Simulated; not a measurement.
# Bi3O9Sc2, a composed functional: a self-consistent calculation at fixed positions

Program: an electronic-structure code (development build), plane waves with its own PAW datasets. The cell is a known structure type with other elements put in, then strained and with its atoms displaced. It was generated, and needn't be a real material.

## Input

Lengths are in Å, energies in eV and positions fractional. Keys for the starting density, mixing and convergence are left out.

```yaml
crystal:
  lattice:
    - [-2.763799, 2.709094, 0.059553]
    - [2.570839, 0.083708, 12.846165]
    - [2.826637, 2.771806, -0.036984]
  atoms:
    - { symbol: Bi, position: [0.213953, 0.405482, 0.779186] }
    - { symbol: Bi, position: [0.796576, 0.596485, 0.217639] }
    - { symbol: O, position: [0.24628, 0.502143, 0.243567] }
    - { symbol: O, position: [0.502247, 0.004266, 0.52097] }
    - { symbol: Bi, position: [0.995972, 0.000987, 0.02051] }
    - { symbol: O, position: [0.081154, 0.17868, 0.418861] }
    - { symbol: O, position: [0.395277, 0.822604, 0.076469] }
    - { symbol: Sc, position: [0.424951, 0.82104, 0.598662] }
    - { symbol: Sc, position: [0.592884, 0.174621, 0.400328] }
    - { symbol: O, position: [0.31762, 0.647033, 0.670628] }
    - { symbol: O, position: [0.677765, 0.352743, 0.331381] }
    - { symbol: O, position: [0.905969, 0.822526, 0.607747] }
    - { symbol: O, position: [0.579403, 0.174334, 0.94724] }
    - { symbol: O, position: [0.758331, 0.497948, 0.761934] }
kpoints:
  mp_grid: { grid: [5, 2, 5], shift: [0.5, 0.5, 0.5] }
magnetization:
  spin_polarized: false
scf:
  occupations: { method: fermi_dirac }
  lower_state_search: "off"
hamiltonian:
  pseudopotentials: { kind: paw }
  xc: { exchange: r2scan, correlation: pbe }
basis:
  ecutwfc: 500
```

## Result

- Free energy: -46623.3880 eV per cell, -3330.2420 eV per atom (its zero depends on the PAW datasets)
- Energy extrapolated to zero smearing: -46623.2075 eV per cell
- Valence electrons: 121
- k-points at the start of the run: 25
- Spin: not polarised

Electrons near each atom are the smooth valence density's integral over a sphere (radii in Å: Bi 1.40, O 0.95, Sc 1.40). The spheres may overlap, only waves up to 11 Å⁻¹ are summed, and the values aren't ionic charges.

| Atom | Electrons |
|---|---|
| Bi 1 | 12.49 |
| Bi 2 | 12.48 |
| O 3 | 5.69 |
| O 4 | 5.59 |
| Bi 5 | 12.24 |
| O 6 | 5.68 |
| O 7 | 5.65 |
| Sc 8 | 10.56 |
| Sc 9 | 10.77 |
| O 10 | 5.48 |
| O 11 | 5.46 |
| O 12 | 5.69 |
| O 13 | 5.69 |
| O 14 | 5.69 |

Long-wave Fourier components of the smooth valence density, as its integral over the cell times exp(-iG·r), in electrons:

| h k l | d, Å | Re | Im |
|---|---|---|---|
| 0 1 0 | 12.888 | -2.51 | 0.05 |
| 0 2 0 | 6.444 | 10.1 | -0.99 |
| 0 3 0 | 4.296 | -16.9 | -1.50 |
| 0 0 1 | 3.923 | -7.57 | -0.54 |
| 0 1 1 | 3.901 | -6.88 | -0.39 |
| 1 0 0 | 3.842 | -7.38 | 0.49 |
| 1 -1 0 | 3.808 | -7.14 | 0.63 |
| 0 1 -1 | 3.620 | 4.44 | 1.06 |
| 0 2 1 | 3.570 | -2.61 | -0.28 |
| 1 1 0 | 3.568 | 0.78 | 1.12 |
| 1 -2 0 | 3.488 | 0.92 | 0.37 |
| 0 4 0 | 3.222 | -6.54 | -0.69 |
| 0 2 -1 | 3.167 | 27.3 | 0.42 |
| 1 2 0 | 3.140 | 24.9 | -0.17 |

This state isn't known to be the ground state.
